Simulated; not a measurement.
# N4Ge4, PBE: a self-consistent calculation at fixed positions

Program: an electronic-structure code (development build), plane waves with its own PAW datasets. The cell is a known structure type with other elements put in, at an estimated volume. It was generated, and needn't be a real material.

## Input

Lengths are in Å, energies in eV and positions fractional. Keys for the starting density, mixing and convergence are left out.

```yaml
crystal:
  lattice:
    - [4.461379, 0.0, 0.0]
    - [0.0, 4.461379, 0.0]
    - [0.0, 0.0, 4.461379]
  atoms:
    - { symbol: "N", position: [0.138, 0.138, 0.138] }
    - { symbol: "N", position: [0.362, 0.862, 0.638] }
    - { symbol: "N", position: [0.638, 0.362, 0.862] }
    - { symbol: "N", position: [0.862, 0.638, 0.362] }
    - { symbol: Ge, position: [0.846, 0.846, 0.846] }
    - { symbol: Ge, position: [0.654, 0.154, 0.346] }
    - { symbol: Ge, position: [0.346, 0.654, 0.154] }
    - { symbol: Ge, position: [0.154, 0.346, 0.654] }
kpoints:
  mp_grid: { grid: [4, 4, 4], shift: [0.0, 0.0, 0.0] }
magnetization:
  spin_polarized: false
scf:
  occupations: { method: gaussian, width: 0.045 }
  lower_state_search: "off"
hamiltonian:
  pseudopotentials: { kind: paw }
  xc: pbe
basis:
  ecutwfc: 420
```

## Result

- Free energy: -18703.6132 eV per cell, -2337.9517 eV per atom (its zero depends on the PAW datasets)
- Energy extrapolated to zero smearing: -18703.6090 eV per cell
- Valence electrons: 76
- k-points at the start of the run: 11
- Spin: not polarised

Electrons near each atom are the smooth valence density's integral over a sphere (radii in Å: N 1.02, Ge 1.40). The spheres may overlap, only waves up to 11 Å⁻¹ are summed, and the values aren't ionic charges.

| Atom | Electrons |
|---|---|
| N 1 | 4.59 |
| N 2 | 4.59 |
| N 3 | 4.59 |
| N 4 | 4.59 |
| Ge 5 | 12.91 |
| Ge 6 | 12.91 |
| Ge 7 | 12.91 |
| Ge 8 | 12.91 |

Long-wave Fourier components of the smooth valence density, as its integral over the cell times exp(-iG·r), in electrons:

| h k l | d, Å | Re | Im |
|---|---|---|---|
| 0 1 1 | 3.155 | 0.00 | 11.5 |
| 0 1 -1 | 3.155 | 0.00 | 11.5 |
| 1 0 1 | 3.155 | 0.00 | 11.5 |
| 1 0 -1 | 3.155 | 0.00 | -11.5 |
| 1 1 0 | 3.155 | 0.00 | 11.5 |
| 1 -1 0 | 3.155 | 0.00 | 11.5 |
| 1 1 1 | 2.576 | 9.51 | -14.4 |
| 1 1 -1 | 2.576 | 9.51 | 14.4 |
| 1 -1 1 | 2.576 | 9.51 | 14.4 |
| 1 -1 -1 | 2.576 | 9.51 | -14.4 |
| 0 0 2 | 2.231 | -12.8 | 0.00 |
| 0 2 0 | 2.231 | -12.8 | 0.00 |
| 2 0 0 | 2.231 | -12.8 | 0.00 |
| 0 1 2 | 1.995 | 0.00 | 10.4 |

This state isn't known to be the ground state.
